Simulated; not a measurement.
# Ni2Zn2Sn2, PBE: a self-consistent calculation at fixed positions

Program: an electronic-structure code (development build), plane waves with its own PAW datasets. The cell is a known structure type with other elements put in, then strained and with its atoms displaced. It was generated, and needn't be a real material.

## Input

Lengths are in Å, energies in eV and positions fractional. Keys for the starting density, mixing and convergence are left out.

```yaml
crystal:
  lattice:
    - [4.44885, -0.07291, -0.005324]
    - [-2.287567, 3.859282, 0.027215]
    - [-0.008725, 0.046458, 7.032191]
  atoms:
    - { symbol: Ni, position: [0.119508, 0.049792, 0.258612] }
    - { symbol: Ni, position: [0.96516, 0.028673, 0.763033] }
    - { symbol: Zn, position: [0.368748, 0.682027, 0.062715] }
    - { symbol: Zn, position: [0.69871, 0.334062, 0.556356] }
    - { symbol: Sn, position: [0.345345, 0.715742, 0.485382] }
    - { symbol: Sn, position: [0.689005, 0.307761, 0.96002] }
kpoints:
  mp_grid: { grid: [5, 5, 3], shift: [0.0, 0.0, 0.0] }
magnetization:
  spin_polarized: false
scf:
  occupations: { method: fermi_dirac }
  lower_state_search: "off"
hamiltonian:
  pseudopotentials: { kind: paw }
  xc: pbe
basis:
  ecutwfc: 420
```

## Result

- Free energy: -30363.4699 eV per cell, -5060.5783 eV per atom (its zero depends on the PAW datasets)
- Energy extrapolated to zero smearing: -30363.4071 eV per cell
- Valence electrons: 88
- k-points at the start of the run: 38
- Spin: not polarised

Electrons near each atom are the smooth valence density's integral over a sphere (radii in Å: Ni 1.38, Zn 1.40, Sn 1.40). The spheres may overlap, only waves up to 11 Å⁻¹ are summed, and the values aren't ionic charges.

| Atom | Electrons |
|---|---|
| Ni 1 | 17.16 |
| Ni 2 | 17.25 |
| Zn 3 | 11.28 |
| Zn 4 | 11.40 |
| Sn 5 | 12.32 |
| Sn 6 | 12.30 |

Long-wave Fourier components of the smooth valence density, as its integral over the cell times exp(-iG·r), in electrons:

| h k l | d, Å | Re | Im |
|---|---|---|---|
| 0 0 1 | 7.032 | -0.03 | 1.50 |
| 1 -1 0 | 3.900 | 3.59 | 1.57 |
| 0 1 0 | 3.821 | 14.8 | -6.49 |
| 1 0 0 | 3.790 | 7.08 | -3.96 |
| 0 0 2 | 3.516 | 1.61 | -2.31 |
| 1 -1 -1 | 3.423 | 6.64 | 3.91 |
| 1 -1 1 | 3.398 | -1.66 | 0.75 |
| 0 1 1 | 3.376 | 6.87 | -2.30 |
| 1 0 1 | 3.343 | -21.6 | 6.58 |
| 0 1 -1 | 3.339 | -6.72 | -1.63 |
| 1 0 -1 | 3.330 | 20.4 | -2.38 |
| 1 -1 -2 | 2.622 | -40.8 | -3.23 |
| 0 1 2 | 2.604 | -29.7 | 13.6 |
| 1 -1 2 | 2.600 | -35.7 | 7.12 |

This state isn't known to be the ground state.
